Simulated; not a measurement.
# N8Al3Si4, PBE: a self-consistent calculation at fixed positions

Program: an electronic-structure code (development build), plane waves with its own PAW datasets. The cell is a crystal's, with a point defect. It was generated, and needn't be a real material.

## Input

Lengths are in Å, energies in eV and positions fractional. Keys for the starting density, mixing and convergence are left out.

```yaml
crystal:
  lattice:
    - [5.134847, -0.000284, -0.003008]
    - [-0.000328, 5.937317, 0.004173]
    - [-0.002825, 0.003394, 4.814919]
  atoms:
    - { symbol: "N", position: [0.082452, 0.116704, 0.377303] }
    - { symbol: "N", position: [0.915925, 0.892176, 0.865423] }
    - { symbol: "N", position: [0.429504, 0.618668, 0.879514] }
    - { symbol: "N", position: [0.569908, 0.376501, 0.346324] }
    - { symbol: Al, position: [0.060286, 0.62867, 0.996405] }
    - { symbol: Al, position: [0.923901, 0.380616, 0.496151] }
    - { symbol: Al, position: [0.593902, 0.872929, 0.992906] }
    - { symbol: "N", position: [0.071165, 0.614805, 0.370449] }
    - { symbol: "N", position: [0.91421, 0.362941, 0.887354] }
    - { symbol: "N", position: [0.408189, 0.103334, 0.891949] }
    - { symbol: "N", position: [0.579273, 0.880858, 0.360228] }
    - { symbol: Si, position: [0.080677, 0.119947, 0.001734] }
    - { symbol: Si, position: [0.888039, 0.859506, 0.467088] }
    - { symbol: Si, position: [0.427256, 0.642531, 0.489857] }
    - { symbol: Si, position: [0.606158, 0.377017, 0.020691] }
kpoints:
  mp_grid: { grid: [4, 3, 4], shift: [0.0, 0.0, 0.0] }
magnetization:
  spin_polarized: false
scf:
  occupations: { method: fermi_dirac }
  lower_state_search: "off"
hamiltonian:
  pseudopotentials: { kind: paw }
  xc: pbe
basis:
  ecutwfc: 420
```

## Result

- Free energy: -7236.8692 eV per cell, -482.4579 eV per atom (its zero depends on the PAW datasets)
- Energy extrapolated to zero smearing: -7236.8174 eV per cell
- Valence electrons: 65
- k-points at the start of the run: 26
- Spin: not polarised

Electrons near each atom are the smooth valence density's integral over a sphere (radii in Å: N 1.02, Al 1.40, Si 1.40). The spheres may overlap, only waves up to 11 Å⁻¹ are summed, and the values aren't ionic charges.

| Atom | Electrons |
|---|---|
| N 1 | 5.08 |
| N 2 | 5.35 |
| N 3 | 5.22 |
| N 4 | 5.23 |
| Al 5 | 3.82 |
| Al 6 | 3.93 |
| Al 7 | 4.60 |
| N 8 | 5.36 |
| N 9 | 5.40 |
| N 10 | 5.12 |
| N 11 | 5.31 |
| Si 12 | 5.48 |
| Si 13 | 5.18 |
| Si 14 | 4.77 |
| Si 15 | 5.66 |

Long-wave Fourier components of the smooth valence density, as its integral over the cell times exp(-iG·r), in electrons:

| h k l | d, Å | Re | Im |
|---|---|---|---|
| 0 1 0 | 5.937 | -0.19 | 1.35 |
| 1 0 0 | 5.135 | 1.05 | 2.01 |
| 0 0 1 | 4.815 | 2.81 | -2.36 |
| 1 -1 0 | 3.884 | 2.38 | 1.11 |
| 1 1 0 | 3.884 | 1.81 | -1.74 |
| 0 1 1 | 3.742 | 0.55 | -2.19 |
| 0 1 -1 | 3.737 | 1.17 | -4.01 |
| 1 0 -1 | 3.514 | -1.57 | -0.82 |
| 1 0 1 | 3.510 | -0.96 | 0.79 |
| 1 -1 -1 | 3.026 | 0.40 | -1.38 |
| 1 1 1 | 3.023 | 1.24 | -0.99 |
| 1 1 -1 | 3.023 | -0.34 | -2.00 |
| 1 -1 1 | 3.020 | -1.41 | -0.94 |
| 0 2 0 | 2.969 | 2.35 | 0.34 |

This state isn't known to be the ground state.
